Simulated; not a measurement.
# Sc10Pb6, PBE: a self-consistent calculation at fixed positions

Program: an electronic-structure code (development build), plane waves with its own PAW datasets. The cell is a slab in vacuum. It was generated, and needn't be a real material.

## Input

Lengths are in Å, energies in eV and positions fractional. Keys for the starting density, mixing and convergence are left out.

```yaml
crystal:
  lattice:
    - [8.369996, 0.0, 0.0]
    - [4.097328, -7.184399, 0.0]
    - [0.0, 0.0, 21.64813387]
  atoms:
    - { symbol: Sc, position: [0.690249, 0.664102, 0.47399193] }
    - { symbol: Sc, position: [0.390902, 0.324184, 0.60481189] }
    - { symbol: Sc, position: [0.370415, 0.318026, 0.46115162] }
    - { symbol: Sc, position: [0.70983, 0.661157, 0.60735646] }
    - { symbol: Pb, position: [0.033613, 0.617451, 0.54487234] }
    - { symbol: Pb, position: [0.625845, 0.008241, 0.39264354] }
    - { symbol: Pb, position: [0.631956, 0.383061, 0.53659533] }
    - { symbol: Pb, position: [0.005261, 0.39964, 0.39910509] }
    - { symbol: Pb, position: [0.425093, 0.003228, 0.5294345] }
    - { symbol: Pb, position: [0.404199, 0.591751, 0.39420096] }
    - { symbol: Sc, position: [0.023384, 0.249817, 0.53723254] }
    - { symbol: Sc, position: [0.249849, 0.011363, 0.39957615] }
    - { symbol: Sc, position: [0.272973, 0.767549, 0.53658195] }
    - { symbol: Sc, position: [0.983027, 0.765013, 0.3972665] }
    - { symbol: Sc, position: [0.763267, 0.998892, 0.53902245] }
    - { symbol: Sc, position: [0.750979, 0.24153, 0.4010441] }
kpoints:
  mp_grid: { grid: [3, 3, 1], shift: [0.0, 0.5, 0.0] }
magnetization:
  spin_polarized: false
scf:
  occupations: { method: fermi_dirac }
  lower_state_search: "off"
hamiltonian:
  pseudopotentials: { kind: paw }
  xc: pbe
efield:
  axis: 3
  dipole_correction: true
  amplitude: -0.242
basis:
  ecutwfc: 420
```

## Result

- Free energy: -92793.9269 eV per cell, -5799.6204 eV per atom (its zero depends on the PAW datasets)
- Energy extrapolated to zero smearing: -92793.5875 eV per cell
- Valence electrons: 194
- k-points at the start of the run: 5
- Spin: not polarised

Electrons near each atom are the smooth valence density's integral over a sphere (radii in Å: Sc 1.40, Pb 1.40). The spheres may overlap, only waves up to 11 Å⁻¹ are summed, and the values aren't ionic charges.

| Atom | Electrons |
|---|---|
| Sc 1 | 9.59 |
| Sc 2 | 9.48 |
| Sc 3 | 9.64 |
| Sc 4 | 9.46 |
| Pb 5 | 12.30 |
| Pb 6 | 12.37 |
| Pb 7 | 12.38 |
| Pb 8 | 12.26 |
| Pb 9 | 12.39 |
| Pb 10 | 12.21 |
| Sc 11 | 9.43 |
| Sc 12 | 9.38 |
| Sc 13 | 9.45 |
| Sc 14 | 9.46 |
| Sc 15 | 9.54 |
| Sc 16 | 9.53 |

Long-wave Fourier components of the smooth valence density, as its integral over the cell times exp(-iG·r), in electrons:

| h k l | d, Å | Re | Im |
|---|---|---|---|
| 0 0 1 | 21.648 | -169 | -18.3 |
| 0 0 2 | 10.824 | 107 | 24.2 |
| 1 0 0 | 7.271 | -15.3 | 7.29 |
| 0 0 3 | 7.216 | -34.8 | -12.6 |
| 1 1 0 | 7.194 | -12.9 | 8.00 |
| 0 1 0 | 7.184 | -10.5 | -3.08 |
| 1 0 1 | 6.892 | 12.4 | -9.57 |
| 1 0 -1 | 6.892 | 14.4 | -2.39 |
| 1 1 1 | 6.827 | 11.9 | -10.4 |
| 1 1 -1 | 6.827 | 10.7 | -1.91 |
| 0 1 1 | 6.819 | 7.11 | -2.62 |
| 0 1 -1 | 6.819 | 10.6 | 8.33 |
| 1 0 2 | 6.035 | -7.29 | 7.67 |
| 1 0 -2 | 6.035 | -10.3 | -2.12 |

This state isn't known to be the ground state.
